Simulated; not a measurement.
# Tl2Se4Al2, r2SCAN with spin-orbit coupling: a self-consistent calculation at fixed positions

Program: an electronic-structure code (development build), plane waves with its own PAW datasets. The cell is strained, with displaced atoms. It was generated, and needn't be a real material.

## Input

Lengths are in Å, energies in eV and positions fractional. Keys for the starting density, mixing and convergence are left out.

```yaml
crystal:
  lattice:
    - [-0.091767, 0.027228, 6.482236]
    - [4.06789, -4.120586, 3.164632]
    - [4.139406, 4.100336, -3.282601]
  atoms:
    - { symbol: Tl, position: [0.232659, 0.011062, 0.996139] }
    - { symbol: Tl, position: [0.73155, 0.001775, 0.996625] }
    - { symbol: Se, position: [0.677415, 0.496972, 0.834125] }
    - { symbol: Se, position: [0.153727, 0.178339, 0.497637] }
    - { symbol: Se, position: [0.321572, 0.512691, 0.161227] }
    - { symbol: Se, position: [0.828391, 0.830668, 0.495785] }
    - { symbol: Al, position: [0.767316, 0.482447, 0.50311] }
    - { symbol: Al, position: [0.256151, 0.486097, 0.490417] }
kpoints:
  mp_grid: { grid: [4, 3, 3], shift: [0.0, 0.0, 0.5] }
magnetization:
  noncollinear: true
  spin_orbit: true
scf:
  occupations: { method: fermi_dirac }
hamiltonian:
  pseudopotentials: { kind: paw_fr }
  xc: r2scan
basis:
  ecutwfc: 500
```

## Result

- Free energy: -45837.5502 eV per cell, -5729.6938 eV per atom (its zero depends on the PAW datasets)
- Energy extrapolated to zero smearing: -45837.5496 eV per cell
- Valence electrons: 96
- k-points at the start of the run: 19
- Spin: spinor wavefunctions, with every site's spin moment under 0.01 μB

Electrons near each atom are the smooth valence density's integral over a sphere (radii in Å: Tl 1.40, Se 1.40, Al 1.40). The spheres may overlap, only waves up to 11 Å⁻¹ are summed, and the values aren't ionic charges.

| Atom | Electrons |
|---|---|
| Tl 1 | 11.15 |
| Tl 2 | 11.15 |
| Se 3 | 15.02 |
| Se 4 | 15.13 |
| Se 5 | 15.02 |
| Se 6 | 15.01 |
| Al 7 | 2.02 |
| Al 8 | 1.95 |

Long-wave Fourier components of the smooth valence density, as the integral over the cell of the density times exp(-iG·r), in electrons:

| h k l | d, Å | Re | Im |
|---|---|---|---|
| 0 1 0 | 5.831 | 2.27 | -0.68 |
| 0 0 1 | 5.803 | 3.85 | 0.03 |
| 1 0 -1 | 5.157 | 0.39 | -0.73 |
| 1 0 0 | 5.116 | 2.34 | 0.78 |
| 1 1 -1 | 5.075 | -0.42 | 0.64 |
| 1 1 0 | 5.016 | -1.72 | -0.80 |
| 0 1 -1 | 4.124 | -6.16 | 0.22 |
| 0 1 1 | 4.102 | -3.73 | 0.17 |
| 1 -1 -1 | 3.241 | -35.9 | -1.68 |
| 2 1 -1 | 3.240 | 30.0 | -1.73 |
| 1 -1 0 | 3.236 | 32.1 | 2.32 |
| 1 0 -2 | 3.221 | 34.8 | -0.44 |
| 1 1 -2 | 3.206 | -34.8 | 1.38 |
| 1 0 1 | 3.191 | -34.5 | -1.28 |

This state isn't known to be the ground state.
